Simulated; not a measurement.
# Pr6Cl6, a composed functional: a self-consistent calculation at fixed positions

Program: an electronic-structure code (development build), plane waves with its own PAW datasets. The cell is a known structure type with other elements put in, then strained and with its atoms displaced. It was generated, and needn't be a real material.

## Input

Lengths are in Å, energies in eV and positions fractional. Keys for the starting density, mixing and convergence are left out.

```yaml
crystal:
  lattice:
    - [4.135367, 0.014753, -0.007518]
    - [2.047091, -5.739423, -0.002047]
    - [0.027916, 0.004555, -15.261671]
  atoms:
    - { symbol: Pr, position: [0.047476, 0.890294, 0.890277] }
    - { symbol: Pr, position: [0.96125, 0.15936, 0.385377] }
    - { symbol: Pr, position: [0.962217, 0.165755, 0.112274] }
    - { symbol: Pr, position: [0.063372, 0.879786, 0.607026] }
    - { symbol: Pr, position: [0.340906, 0.23335, 0.751596] }
    - { symbol: Pr, position: [0.630246, 0.755954, 0.236939] }
    - { symbol: Cl, position: [0.713505, 0.654351, 0.742321] }
    - { symbol: Cl, position: [0.304929, 0.362697, 0.251328] }
    - { symbol: Cl, position: [0.644838, 0.707053, 0.450418] }
    - { symbol: Cl, position: [0.314479, 0.283265, 0.956594] }
    - { symbol: Cl, position: [0.397749, 0.271008, 0.54654] }
    - { symbol: Cl, position: [0.619055, 0.69836, 0.041785] }
kpoints:
  mp_grid: { grid: [5, 3, 2], shift: [0.0, 0.5, 0.5] }
magnetization:
  spin_polarized: false
scf:
  occupations: { method: fermi_dirac }
  lower_state_search: "off"
hamiltonian:
  pseudopotentials: { kind: paw }
  xc: { exchange: { rpbe: 0.41, slater: 0.59 }, correlation: pbe }
basis:
  ecutwfc: 420
```

## Result

- Free energy: -47052.5311 eV per cell, -3921.0443 eV per atom (its zero depends on the PAW datasets)
- Energy extrapolated to zero smearing: -47050.9434 eV per cell
- Valence electrons: 120
- k-points at the start of the run: 15
- Spin: not polarised

Electrons near each atom are the smooth valence density's integral over a sphere (radii in Å: Pr 1.40, Cl 1.28). The spheres may overlap, only waves up to 11 Å⁻¹ are summed, and the values aren't ionic charges.

| Atom | Electrons |
|---|---|
| Pr 1 | 10.40 |
| Pr 2 | 10.38 |
| Pr 3 | 10.40 |
| Pr 4 | 10.39 |
| Pr 5 | 10.43 |
| Pr 6 | 10.41 |
| Cl 7 | 6.14 |
| Cl 8 | 6.16 |
| Cl 9 | 6.11 |
| Cl 10 | 6.14 |
| Cl 11 | 6.13 |
| Cl 12 | 6.13 |

Long-wave Fourier components of the smooth valence density, as its integral over the cell times exp(-iG·r), in electrons:

| h k l | d, Å | Re | Im |
|---|---|---|---|
| 0 0 1 | 15.262 | 0.89 | -0.64 |
| 0 0 2 | 7.631 | -5.84 | -1.69 |
| 0 1 0 | 5.747 | 14.7 | -3.80 |
| 0 1 -1 | 5.379 | 1.67 | -4.24 |
| 0 1 1 | 5.377 | -2.55 | 3.94 |
| 0 0 3 | 5.087 | -0.89 | 0.55 |
| 0 1 -2 | 4.592 | 2.98 | -1.04 |
| 0 1 2 | 4.589 | 6.28 | 0.48 |
| 1 0 0 | 3.900 | 5.53 | -2.42 |
| 1 1 0 | 3.882 | -3.58 | -7.48 |
| 0 0 4 | 3.815 | 3.56 | 2.19 |
| 0 1 -3 | 3.810 | 12.3 | -4.43 |
| 0 1 3 | 3.808 | -14.8 | 2.31 |
| 1 0 1 | 3.782 | 13.0 | -0.04 |

This state isn't known to be the ground state.
